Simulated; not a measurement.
# BaB2O5Cu, PBE: a self-consistent calculation at fixed positions

Program: an electronic-structure code (development build), plane waves with its own PAW datasets. The cell matches entry 1510883 of the Crystallography Open Database, at 1.026 times its volume per atom.

## Input

Lengths are in Å, energies in eV and positions fractional. Keys for the starting density, mixing and convergence are left out.

```yaml
crystal:
  lattice:
    - [3.270839, 4.622551, 0.0]
    - [3.270839, -4.622551, 0.0]
    - [0.428442, 0.0, -3.982727]
  atoms:
    - { symbol: Ba, position: [0.0, 0.0, 0.0] }
    - { symbol: B, position: [0.4879, 0.8705, 0.6] }
    - { symbol: B, position: [0.1295, 0.5121, 0.4] }
    - { symbol: O, position: [0.238, 0.762, 0.5] }
    - { symbol: O, position: [0.5411, 0.0853, 0.757] }
    - { symbol: O, position: [0.9147, 0.4589, 0.243] }
    - { symbol: O, position: [0.6666, 0.7608, 0.535] }
    - { symbol: O, position: [0.2392, 0.3334, 0.465] }
    - { symbol: Cu, position: [0.5898, 0.4102, 0.5] }
kpoints:
  mp_grid: { grid: [4, 4, 5], shift: [0.5, 0.5, 0.5] }
magnetization:
  spin_polarized: false
scf:
  occupations: { method: fermi_dirac }
  lower_state_search: "off"
hamiltonian:
  pseudopotentials: { kind: paw }
  xc: pbe
basis:
  ecutwfc: 420
```

## Result

- Free energy: -15731.0003 eV per cell, -1747.8889 eV per atom (its zero depends on the PAW datasets)
- Energy extrapolated to zero smearing: -15730.9366 eV per cell
- Valence electrons: 65
- k-points at the start of the run: 26
- Spin: not polarised

Electrons near each atom are the smooth valence density's integral over a sphere (radii in Å: Ba 1.40, B 1.15, O 0.95, Cu 1.40). The spheres may overlap, only waves up to 11 Å⁻¹ are summed, and the values aren't ionic charges.

| Atom | Electrons |
|---|---|
| Ba 1 | 7.35 |
| B 2 | 5.23 |
| B 3 | 5.23 |
| O 4 | 5.96 |
| O 5 | 5.85 |
| O 6 | 5.85 |
| O 7 | 5.87 |
| O 8 | 5.87 |
| Cu 9 | 19.04 |

Long-wave Fourier components of the smooth valence density, as its integral over the cell times exp(-iG·r), in electrons:

| h k l | d, Å | Re | Im |
|---|---|---|---|
| 0 1 0 | 5.320 | -11.0 | -5.52 |
| 1 0 0 | 5.320 | -11.0 | 5.52 |
| 1 -1 0 | 4.623 | 3.54 | -10.3 |
| 0 0 1 | 3.983 | -28.3 | 0.00 |
| 0 1 1 | 3.331 | 17.6 | 12.3 |
| 1 0 1 | 3.331 | 17.6 | -12.3 |
| 1 1 0 | 3.252 | 6.77 | 0.00 |
| 0 1 -1 | 3.062 | 18.9 | -8.52 |
| 1 0 -1 | 3.062 | 18.9 | 8.52 |
| 1 -1 1 | 3.017 | -4.64 | 7.38 |
| 1 -1 -1 | 3.017 | -4.64 | 7.38 |
| 1 -2 0 | 2.785 | 4.55 | 13.9 |
| 2 -1 0 | 2.785 | 4.55 | 13.9 |
| 1 1 1 | 2.662 | -11.5 | 0.00 |

This state isn't known to be the ground state.
